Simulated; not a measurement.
# Co2Bi6, a composed functional: a self-consistent calculation at fixed positions

Program: an electronic-structure code (development build), plane waves with its own PAW datasets. The cell is a known structure type with other elements put in, at an estimated volume. It was generated, and needn't be a real material.

## Input

Lengths are in Å, energies in eV and positions fractional. Keys for the starting density, mixing and convergence are left out.

```yaml
crystal:
  lattice:
    - [3.928398, 0.0, 0.0]
    - [1.964199, -6.48582, 0.0]
    - [0.0, 0.0, -10.439059]
  atoms:
    - { symbol: Co, position: [0.761, 0.478, 0.75] }
    - { symbol: Co, position: [0.239, 0.522, 0.25] }
    - { symbol: Bi, position: [0.4307, 0.1386, 0.75] }
    - { symbol: Bi, position: [0.5693, 0.8614, 0.25] }
    - { symbol: Bi, position: [0.1373, 0.7254, 0.9419] }
    - { symbol: Bi, position: [0.8627, 0.2746, 0.4419] }
    - { symbol: Bi, position: [0.8627, 0.2746, 0.0581] }
    - { symbol: Bi, position: [0.1373, 0.7254, 0.5581] }
kpoints:
  mp_grid: { grid: [5, 3, 2], shift: [0.5, 0.5, 0.5] }
magnetization:
  spin_polarized: false
scf:
  occupations: { method: fermi_dirac }
  lower_state_search: "off"
hamiltonian:
  pseudopotentials: { kind: paw }
  xc: { exchange: b88, correlation: pbe }
basis:
  ecutwfc: 420
```

## Result

- Free energy: -84909.4039 eV per cell, -10613.6755 eV per atom (its zero depends on the PAW datasets)
- Energy extrapolated to zero smearing: -84909.2208 eV per cell
- Valence electrons: 124
- k-points at the start of the run: 8
- Spin: not polarised

Electrons near each atom are the smooth valence density's integral over a sphere (radii in Å: Co 1.39, Bi 1.40). The spheres may overlap, only waves up to 11 Å⁻¹ are summed, and the values aren't ionic charges.

| Atom | Electrons |
|---|---|
| Co 1 | 16.02 |
| Co 2 | 16.02 |
| Bi 3 | 12.66 |
| Bi 4 | 12.66 |
| Bi 5 | 12.62 |
| Bi 6 | 12.62 |
| Bi 7 | 12.62 |
| Bi 8 | 12.62 |

Long-wave Fourier components of the smooth valence density, as its integral over the cell times exp(-iG·r), in electrons:

| h k l | d, Å | Re | Im |
|---|---|---|---|
| 0 1 0 | 6.486 | -22.8 | 0.00 |
| 0 1 1 | 5.509 | 5.72 | 0.00 |
| 0 1 -1 | 5.509 | -5.72 | 0.00 |
| 0 0 2 | 5.220 | -19.0 | 0.00 |
| 0 1 2 | 4.066 | 10.4 | 0.00 |
| 0 1 -2 | 4.066 | 10.4 | 0.00 |
| 1 0 0 | 3.760 | 9.50 | 0.00 |
| 1 1 0 | 3.760 | 9.50 | 0.00 |
| 1 0 1 | 3.537 | -9.35 | 0.00 |
| 1 0 -1 | 3.537 | 9.35 | 0.00 |
| 1 1 1 | 3.537 | 9.35 | 0.00 |
| 1 1 -1 | 3.537 | -9.35 | 0.00 |
| 0 2 0 | 3.243 | -10.1 | 0.00 |
| 0 2 1 | 3.097 | 12.5 | 0.00 |

This state isn't known to be the ground state.
